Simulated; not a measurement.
# NdAg2In, a composed functional: a self-consistent calculation at fixed positions

Program: an electronic-structure code (development build), plane waves with its own PAW datasets. The cell is strained, with displaced atoms. It was generated, and needn't be a real material.

## Input

Lengths are in Å, energies in eV and positions fractional. Keys for the starting density, mixing and convergence are left out.

```yaml
crystal:
  lattice:
    - [0.092742, 3.539549, 3.588005]
    - [3.688152, 0.073745, 3.607002]
    - [3.650681, 3.521075, 0.111216]
  atoms:
    - { symbol: Nd, position: [0.512931, 0.564214, 0.416073] }
    - { symbol: Ag, position: [0.271014, 0.231028, 0.25357] }
    - { symbol: Ag, position: [0.781487, 0.716089, 0.745142] }
    - { symbol: In, position: [0.953183, 0.023094, 0.987509] }
kpoints:
  mp_grid: { grid: [5, 5, 5], shift: [0.0, 0.0, 0.0] }
magnetization:
  spin_polarized: false
scf:
  occupations: { method: cold, width: 0.0287 }
  lower_state_search: "off"
hamiltonian:
  pseudopotentials: { kind: paw }
  xc: { exchange: { rpbe: 0.38, pbe: 0.62 }, correlation: pbesol }
basis:
  ecutwfc: 420
```

## Result

- Free energy: -28160.3421 eV per cell, -7040.0855 eV per atom (its zero depends on the PAW datasets)
- Energy extrapolated to zero smearing: -28160.3406 eV per cell
- Valence electrons: 65
- k-points at the start of the run: 63
- Spin: not polarised

Electrons near each atom are the smooth valence density's integral over a sphere (radii in Å: Nd 1.40, Ag 1.40, In 1.40). The spheres may overlap, only waves up to 11 Å⁻¹ are summed, and the values aren't ionic charges.

| Atom | Electrons |
|---|---|
| Nd 1 | 11.62 |
| Ag 2 | 18.15 |
| Ag 3 | 18.15 |
| In 4 | 11.50 |

Long-wave Fourier components of the smooth valence density, as its integral over the cell times exp(-iG·r), in electrons:

| h k l | d, Å | Re | Im |
|---|---|---|---|
| 1 1 1 | 4.207 | 1.46 | 1.80 |
| 0 1 0 | 4.091 | -0.23 | 1.94 |
| 1 0 0 | 4.066 | 1.14 | 3.30 |
| 0 0 1 | 4.036 | 0.96 | -3.75 |
| 0 1 1 | 3.621 | -11.2 | -4.40 |
| 1 1 0 | 3.539 | -12.6 | -2.45 |
| 1 0 1 | 3.492 | -12.6 | 11.0 |
| 1 2 1 | 2.578 | 33.2 | 2.48 |
| 1 1 2 | 2.533 | 32.2 | 4.87 |
| 2 1 1 | 2.518 | 32.0 | -0.53 |
| 1 -1 0 | 2.495 | 30.7 | -2.77 |
| 1 0 -1 | 2.487 | 31.3 | -5.11 |
| 0 1 -1 | 2.454 | 29.8 | -1.81 |
| 1 2 2 | 2.208 | -0.71 | -0.16 |

This state isn't known to be the ground state.
